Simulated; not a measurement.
# Ga3LaPd2, a composed functional: a self-consistent calculation at fixed positions

Program: an electronic-structure code (development build), plane waves with its own PAW datasets. The cell is strained, with displaced atoms. It was generated, and needn't be a real material.

## Input

Lengths are in Å, energies in eV and positions fractional. Keys for the starting density, mixing and convergence are left out.

```yaml
crystal:
  lattice:
    - [5.460449, 0.010374, 0.00505]
    - [-2.72124, 4.758305, 0.014338]
    - [0.003966, 0.015294, 4.301235]
  atoms:
    - { symbol: Ga, position: [0.479006, 0.985137, 0.490001] }
    - { symbol: Ga, position: [0.509022, 0.473613, 0.481098] }
    - { symbol: Ga, position: [0.953586, 0.454626, 0.531344] }
    - { symbol: La, position: [0.989407, 0.013808, 0.023108] }
    - { symbol: Pd, position: [0.321117, 0.652428, 0.000234] }
    - { symbol: Pd, position: [0.69788, 0.354648, 0.971952] }
kpoints:
  mp_grid: { grid: [4, 4, 4], shift: [0.0, 0.5, 0.0] }
magnetization:
  spin_polarized: false
scf:
  occupations: { method: fermi_dirac, width: 0.0571 }
  lower_state_search: "off"
hamiltonian:
  pseudopotentials: { kind: paw }
  xc: { exchange: { pbe: 0.78, slater: 0.22 }, correlation: lda }
basis:
  ecutwfc: 420
```

## Result

- Free energy: -31614.9902 eV per cell, -5269.1650 eV per atom (its zero depends on the PAW datasets)
- Energy extrapolated to zero smearing: -31614.9743 eV per cell
- Valence electrons: 86
- k-points at the start of the run: 32
- Spin: not polarised

Electrons near each atom are the smooth valence density's integral over a sphere (radii in Å: Ga 1.40, La 1.40, Pd 1.40). The spheres may overlap, only waves up to 11 Å⁻¹ are summed, and the values aren't ionic charges.

| Atom | Electrons |
|---|---|
| Ga 1 | 12.17 |
| Ga 2 | 12.25 |
| Ga 3 | 12.46 |
| La 4 | 8.23 |
| Pd 5 | 17.35 |
| Pd 6 | 17.59 |

Long-wave Fourier components of the smooth valence density, as its integral over the cell times exp(-iG·r), in electrons:

| h k l | d, Å | Re | Im |
|---|---|---|---|
| 0 1 0 | 4.763 | -21.3 | -4.12 |
| 1 0 0 | 4.745 | -15.7 | 3.48 |
| 1 -1 0 | 4.730 | -20.0 | -1.24 |
| 0 0 1 | 4.301 | 3.36 | 1.73 |
| 0 1 1 | 3.204 | 0.71 | 0.17 |
| 1 0 1 | 3.195 | 2.43 | 0.86 |
| 1 -1 -1 | 3.185 | -0.52 | 7.96 |
| 0 1 -1 | 3.181 | -3.42 | 6.59 |
| 1 -1 1 | 3.179 | 2.80 | -0.36 |
| 1 0 -1 | 3.179 | 7.56 | -3.41 |
| 1 1 0 | 2.750 | 17.2 | -7.57 |
| 1 -2 0 | 2.741 | 16.4 | 1.86 |
| 2 -1 0 | 2.730 | 16.3 | -0.05 |
| 0 2 0 | 2.382 | 18.7 | 8.11 |

This state isn't known to be the ground state.
